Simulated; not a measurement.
# TiCa2O2, Hartree-Fock: a self-consistent calculation at fixed positions

Program: an electronic-structure code (development build), plane waves with its own PAW datasets. The cell is a known structure type with other elements put in, at an estimated volume. It was generated, and needn't be a real material.

## Input

Lengths are in Å, energies in eV and positions fractional. Keys for the starting density, mixing and convergence are left out.

```yaml
crystal:
  lattice:
    - [0.0, 3.59778343, 0.0]
    - [3.59778343, 0.0, 0.0]
    - [1.79889172, 1.79889172, -6.14116727]
  atoms:
    - { symbol: Ti, position: [0.0, 0.0, 0.0], spin: 1.0 }
    - { symbol: Ca, position: [0.34681, 0.34681, 0.30638], spin: 0.0 }
    - { symbol: Ca, position: [0.65319, 0.65319, 0.69362], spin: 0.0 }
    - { symbol: O, position: [0.14331, 0.14331, 0.71338], spin: 0.0 }
    - { symbol: O, position: [0.85669, 0.85669, 0.28662], spin: 0.0 }
kpoints:
  mp_grid: { grid: [5, 5, 3], shift: [0, 0, 0] }
magnetization:
  spin_polarized: true
scf:
  occupations: { method: fermi_dirac }
hamiltonian:
  pseudopotentials: { kind: paw }
  xc: hf
basis:
  ecutwfc: 420
```

## Result

- Free energy: -7197.0253 eV per cell, -1439.4051 eV per atom (its zero depends on the PAW datasets)
- Energy extrapolated to zero smearing: -7197.0253 eV per cell
- Valence electrons: 44
- k-points at the start of the run: 24
- Spin: collinear
- Total spin moment of the cell: about 2.0 μB

Electrons near each atom are the smooth valence density's integral over a sphere (radii in Å: Ti 1.40, Ca 1.40, O 0.95). The spheres may overlap, only waves up to 11 Å⁻¹ are summed, and the values aren't ionic charges. The spin moments are the program's own, from other spheres that don't overlap.

| Atom | Electrons | Spin moment, μB |
|---|---|---|
| Ti 1 | 11.92 | 0.73 |
| Ca 2 | 8.42 | 0.02 |
| Ca 3 | 8.42 | 0.02 |
| O 4 | 5.92 | -0.01 |
| O 5 | 5.92 | -0.01 |

Long-wave Fourier components of the smooth valence density, as its integral over the cell times exp(-iG·r), in electrons:

| h k l | d, Å | Re | Im |
|---|---|---|---|
| 0 0 1 | 6.141 | 2.36 | 0.00 |
| 0 1 1 | 3.453 | 6.86 | 0.00 |
| 1 0 1 | 3.453 | 6.86 | 0.00 |
| 0 1 0 | 3.453 | 6.86 | 0.00 |
| 1 0 0 | 3.453 | 6.86 | 0.00 |
| 0 0 2 | 3.071 | -9.35 | 0.00 |
| 0 1 2 | 2.703 | 8.48 | 0.00 |
| 1 0 2 | 2.703 | 8.48 | 0.00 |
| 0 1 -1 | 2.703 | 8.48 | 0.00 |
| 1 0 -1 | 2.703 | 8.48 | 0.00 |
| 1 1 1 | 2.544 | 24.1 | 0.00 |
| 1 -1 0 | 2.544 | 24.1 | 0.00 |
| 1 1 0 | 2.350 | 0.73 | 0.00 |
| 1 1 2 | 2.350 | 0.73 | 0.00 |

This state isn't known to be the ground state. A hybrid can settle in a wrong state on a partly filled d or f shell, so these values are doubtful.
